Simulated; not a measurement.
# GeS4SrLi2, a composed functional: a self-consistent calculation at fixed positions

Program: an electronic-structure code (development build), plane waves with its own PAW datasets. The cell is strained, with displaced atoms. It was generated, and needn't be a real material.

## Input

Lengths are in Å, energies in eV and positions fractional. Keys for the starting density, mixing and convergence are left out.

```yaml
crystal:
  lattice:
    - [-3.331215, 3.306128, 3.979985]
    - [3.380168, -3.329025, 4.040628]
    - [3.263557, 3.261367, -3.99931]
  atoms:
    - { symbol: Ge, position: [0.485235, 0.449379, 0.964427] }
    - { symbol: S, position: [0.155426, 0.545087, 0.987049] }
    - { symbol: S, position: [0.470046, 0.487922, 0.669414] }
    - { symbol: S, position: [0.494475, 0.124979, 0.99917] }
    - { symbol: S, position: [0.826166, 0.822167, 0.370714] }
    - { symbol: Sr, position: [0.025281, 0.02183, 0.02304] }
    - { symbol: Li, position: [0.815471, 0.29731, 0.518136] }
    - { symbol: Li, position: [0.270946, 0.730806, 0.5132] }
kpoints:
  mp_grid: { grid: [4, 4, 4], shift: [0.0, 0.0, 0.5] }
magnetization:
  spin_polarized: false
scf:
  occupations: { method: fermi_dirac }
  lower_state_search: "off"
hamiltonian:
  pseudopotentials: { kind: paw }
  xc: { exchange: { pbe: 0.2, slater: 0.8 }, correlation: lyp }
basis:
  ecutwfc: 420
```

## Result

- Free energy: -11495.6337 eV per cell, -1436.9542 eV per atom (its zero depends on the PAW datasets)
- Energy extrapolated to zero smearing: -11495.6337 eV per cell
- Valence electrons: 54
- k-points at the start of the run: 32
- Spin: not polarised

Electrons near each atom are the smooth valence density's integral over a sphere (radii in Å: Ge 1.40, S 1.32, Sr 1.40, Li 1.40). The spheres may overlap, only waves up to 11 Å⁻¹ are summed, and the values aren't ionic charges.

| Atom | Electrons |
|---|---|
| Ge 1 | 13.98 |
| S 2 | 5.36 |
| S 3 | 5.73 |
| S 4 | 5.42 |
| S 5 | 5.29 |
| Sr 6 | 7.96 |
| Li 7 | 2.77 |
| Li 8 | 2.75 |

Long-wave Fourier components of the smooth valence density, as its integral over the cell times exp(-iG·r), in electrons:

| h k l | d, Å | Re | Im |
|---|---|---|---|
| 0 1 0 | 5.147 | -8.93 | -2.71 |
| 0 1 -1 | 5.095 | -7.40 | 0.12 |
| 1 0 -1 | 5.085 | -10.5 | 0.42 |
| 1 0 0 | 5.067 | -8.49 | -3.15 |
| 1 -1 0 | 4.718 | 16.0 | -1.95 |
| 0 0 1 | 4.623 | 17.0 | 3.04 |
| 1 1 -1 | 4.010 | 7.57 | 0.93 |
| 1 -1 -1 | 3.321 | 10.4 | -4.65 |
| 1 -1 1 | 3.283 | 10.2 | -2.07 |
| 0 2 -1 | 3.075 | 17.9 | -6.84 |
| 2 0 -1 | 3.037 | 18.1 | -10.4 |
| 1 1 0 | 3.036 | 14.8 | 8.65 |
| 1 1 -2 | 3.022 | 15.6 | 6.90 |
| 1 -2 0 | 2.813 | -1.83 | -0.39 |

This state isn't known to be the ground state.
